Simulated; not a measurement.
# As2Rh2La2, PBE: a self-consistent calculation at fixed positions

Program: an electronic-structure code (development build), plane waves with its own PAW datasets. The cell is strained, with displaced atoms. It was generated, and needn't be a real material.

## Input

Lengths are in Å, energies in eV and positions fractional. Keys for the starting density, mixing and convergence are left out.

```yaml
crystal:
  lattice:
    - [-0.065659, 4.09771, 0.00904]
    - [4.178664, -0.065659, 0.13736]
    - [1.811275, 1.999886, -7.539663]
  atoms:
    - { symbol: As, position: [0.94997, 0.074073, 0.946973] }
    - { symbol: As, position: [0.785496, 0.286021, 0.481776] }
    - { symbol: Rh, position: [0.16595, 0.160975, 0.600638] }
    - { symbol: Rh, position: [0.915882, 0.479661, 0.209664] }
    - { symbol: La, position: [0.640792, 0.571362, 0.832162] }
    - { symbol: La, position: [0.362554, 0.793384, 0.330534] }
kpoints:
  mp_grid: { grid: [5, 5, 3], shift: [0.0, 0.0, 0.0] }
magnetization:
  spin_polarized: false
scf:
  occupations: { method: fermi_dirac }
  lower_state_search: "off"
hamiltonian:
  pseudopotentials: { kind: paw }
  xc: pbe
basis:
  ecutwfc: 420
```

## Result

- Free energy: -35021.3688 eV per cell, -5836.8948 eV per atom (its zero depends on the PAW datasets)
- Energy extrapolated to zero smearing: -35021.3061 eV per cell
- Valence electrons: 86
- k-points at the start of the run: 38
- Spin: not polarised

Electrons near each atom are the smooth valence density's integral over a sphere (radii in Å: As 1.40, Rh 1.40, La 1.40). The spheres may overlap, only waves up to 11 Å⁻¹ are summed, and the values aren't ionic charges.

| Atom | Electrons |
|---|---|
| As 1 | 14.26 |
| As 2 | 15.34 |
| Rh 3 | 16.78 |
| Rh 4 | 16.65 |
| La 5 | 8.34 |
| La 6 | 8.43 |

Long-wave Fourier components of the smooth valence density, as its integral over the cell times exp(-iG·r), in electrons:

| h k l | d, Å | Re | Im |
|---|---|---|---|
| 0 0 1 | 7.601 | -9.34 | -3.04 |
| 0 1 0 | 4.090 | -1.97 | -21.2 |
| 1 0 0 | 3.961 | 24.0 | 10.5 |
| 0 1 1 | 3.957 | 8.56 | 27.5 |
| 1 0 1 | 3.949 | 10.6 | 3.77 |
| 0 0 2 | 3.800 | 7.11 | 1.31 |
| 0 1 -1 | 3.328 | -6.09 | -1.29 |
| 1 0 -1 | 3.195 | -0.45 | 8.64 |
| 1 0 2 | 3.176 | -4.72 | -3.77 |
| 0 1 2 | 3.122 | 8.33 | -15.7 |
| 1 -1 0 | 2.970 | -2.09 | 2.55 |
| 1 1 1 | 2.877 | 1.35 | 14.6 |
| 1 -1 1 | 2.807 | 5.29 | 28.1 |
| 1 1 0 | 2.735 | 8.10 | -26.4 |

This state isn't known to be the ground state.
